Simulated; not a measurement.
# P4Zn4, a composed functional: a self-consistent calculation at fixed positions

Program: an electronic-structure code (development build), plane waves with its own PAW datasets. The cell is a known structure type with other elements put in, then strained and with its atoms displaced. It was generated, and needn't be a real material.

## Input

Lengths are in Å, energies in eV and positions fractional. Keys for the starting density, mixing and convergence are left out.

```yaml
crystal:
  lattice:
    - [3.931756, 0.009607, 0.015708]
    - [0.009607, 3.952835, 0.015088]
    - [0.039728, 0.038161, 9.893947]
  atoms:
    - { symbol: P, position: [0.07151, 0.964486, 0.494769] }
    - { symbol: P, position: [0.427381, 0.504636, 0.284109] }
    - { symbol: P, position: [0.44849, 0.502086, 0.691749] }
    - { symbol: P, position: [0.008899, 0.994367, 0.993691] }
    - { symbol: Zn, position: [0.037784, 0.513708, 0.147756] }
    - { symbol: Zn, position: [0.46075, 0.996316, 0.128768] }
    - { symbol: Zn, position: [0.044899, 0.444025, 0.830082] }
    - { symbol: Zn, position: [0.503866, 0.999367, 0.839798] }
kpoints:
  mp_grid: { grid: [3, 3, 1], shift: [0, 0, 0] }
magnetization:
  spin_polarized: false
scf:
  occupations: { method: fermi_dirac }
hamiltonian:
  pseudopotentials: { kind: paw }
  xc: { exchange: pbesol, correlation: pbesol, exx: { coeff: 0.281 } }
basis:
  ecutwfc: 420
```

## Result

The hybrid ran on the mesh above. Its free energy and density were then corrected to a 5×5×2 mesh, by adding the change that a PBEsol run showed between the two meshes.

- Free energy: -16151.0125 eV per cell, -2018.8766 eV per atom (its zero depends on the PAW datasets)
- Valence electrons: 68
- k-points at the start of the run: 5
- Spin: not polarised

Electrons near each atom are the smooth valence density's integral over a sphere (radii in Å: P 1.39, Zn 1.40). The spheres may overlap, only waves up to 11 Å⁻¹ are summed, and the values aren't ionic charges.

| Atom | Electrons |
|---|---|
| P 1 | 3.63 |
| P 2 | 4.58 |
| P 3 | 4.52 |
| P 4 | 4.88 |
| Zn 5 | 11.70 |
| Zn 6 | 11.55 |
| Zn 7 | 11.61 |
| Zn 8 | 11.42 |

Long-wave Fourier components of the smooth valence density, as its integral over the cell times exp(-iG·r), in electrons:

| h k l | d, Å | Re | Im |
|---|---|---|---|
| 0 0 1 | 9.893 | 23.8 | 2.08 |
| 0 0 2 | 4.947 | -12.4 | -2.53 |
| 0 1 0 | 3.953 | 0.38 | -1.43 |
| 1 0 0 | 3.932 | -0.41 | -10.4 |
| 0 1 1 | 3.680 | 6.89 | -0.33 |
| 1 0 1 | 3.664 | -1.38 | -3.44 |
| 0 1 -1 | 3.661 | -0.34 | -2.37 |
| 1 0 -1 | 3.644 | 1.93 | -1.94 |
| 0 0 3 | 3.298 | -29.2 | -7.57 |
| 0 1 2 | 3.100 | 12.9 | 3.06 |
| 1 0 2 | 3.090 | 1.30 | 2.56 |
| 0 1 -2 | 3.076 | 5.86 | 0.37 |
| 1 0 -2 | 3.066 | 5.76 | 2.04 |
| 1 1 0 | 2.794 | -26.1 | 0.77 |

This state isn't known to be the ground state.
